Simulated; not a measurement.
# Ni2F6, r2SCAN +U: a self-consistent calculation at fixed positions

Program: an electronic-structure code (development build), plane waves with its own PAW datasets. The cell is a known structure type with other elements put in, at an estimated volume. It was generated, and needn't be a real material.

## Input

Lengths are in Å, energies in eV and positions fractional. Keys for the starting density, mixing and convergence are left out.

```yaml
crystal:
  lattice:
    - [2.37014584, -4.23046598, 0.0]
    - [0.0, 2.77917113, -3.97373849]
    - [2.59040643, 4.23046598, 0.0]
  atoms:
    - { symbol: Ni, position: [0.237, 0.763, 0.711] }
    - { symbol: Ni, position: [0.763, 0.237, 0.289] }
    - { symbol: F, position: [0.43, 0.0, 0.0] }
    - { symbol: F, position: [0.0, 0.43, 0.0] }
    - { symbol: F, position: [0.57, 0.57, 0.0] }
    - { symbol: F, position: [0.07, 0.5, 0.5] }
    - { symbol: F, position: [0.5, 0.07, 0.5] }
    - { symbol: F, position: [0.93, 0.93, 0.5] }
kpoints:
  mp_grid: { grid: [5, 5, 5], shift: [0.0, 0.0, 0.5] }
magnetization:
  spin_polarized: true
scf:
  occupations: { method: fermi_dirac }
hamiltonian:
  pseudopotentials: { kind: paw }
  xc: r2scan
  hubbard:
    projectors: all-electron-ortho-atomic
    sites: [{ species: Ni, l: d, u: 5.41, j: 0.57 }]
basis:
  ecutwfc: 500
```

## Result

- Free energy: -16541.5624 eV per cell, -2067.6953 eV per atom (its zero depends on the PAW datasets)
- Energy extrapolated to zero smearing: -16541.5480 eV per cell
- Valence electrons: 78
- k-points at the start of the run: 19
- Spin: collinear
- Total spin moment of the cell: about 2.0 μB

Electrons near each atom are the smooth valence density's integral over a sphere (radii in Å: Ni 1.38, F 0.96). The spheres may overlap, only waves up to 11 Å⁻¹ are summed, and the values aren't ionic charges. The spin moments are the program's own, from other spheres that don't overlap.

| Atom | Electrons | Spin moment, μB |
|---|---|---|
| Ni 1 | 20.21 | 1.13 |
| Ni 2 | 20.21 | 1.13 |
| F 3 | 6.76 | -0.10 |
| F 4 | 6.76 | -0.10 |
| F 5 | 6.76 | -0.10 |
| F 6 | 6.94 | -0.06 |
| F 7 | 6.94 | -0.06 |
| F 8 | 6.94 | -0.06 |

Long-wave Fourier components of the smooth valence density, as its integral over the cell times exp(-iG·r), in electrons:

| h k l | d, Å | Re | Im |
|---|---|---|---|
| 0 0 1 | 4.095 | -7.08 | 0.00 |
| 0 1 0 | 3.974 | 2.37 | 0.00 |
| 1 -1 -1 | 3.974 | 2.37 | 0.00 |
| 1 0 0 | 3.974 | 2.37 | 0.00 |
| 0 1 1 | 3.467 | -37.1 | 0.00 |
| 1 -1 0 | 3.467 | -37.1 | 0.00 |
| 1 0 -1 | 3.467 | -37.1 | 0.00 |
| 0 1 -1 | 2.479 | 14.9 | 0.00 |
| 1 0 1 | 2.479 | 14.9 | 0.00 |
| 1 -1 -2 | 2.479 | 14.9 | 0.00 |
| 1 1 0 | 2.425 | 12.6 | 0.03 |
| 1 -2 -1 | 2.425 | 12.6 | 0.03 |
| 2 -1 -1 | 2.425 | 12.6 | -0.03 |
| 0 1 2 | 2.121 | 8.74 | 0.00 |

This state isn't known to be the ground state.
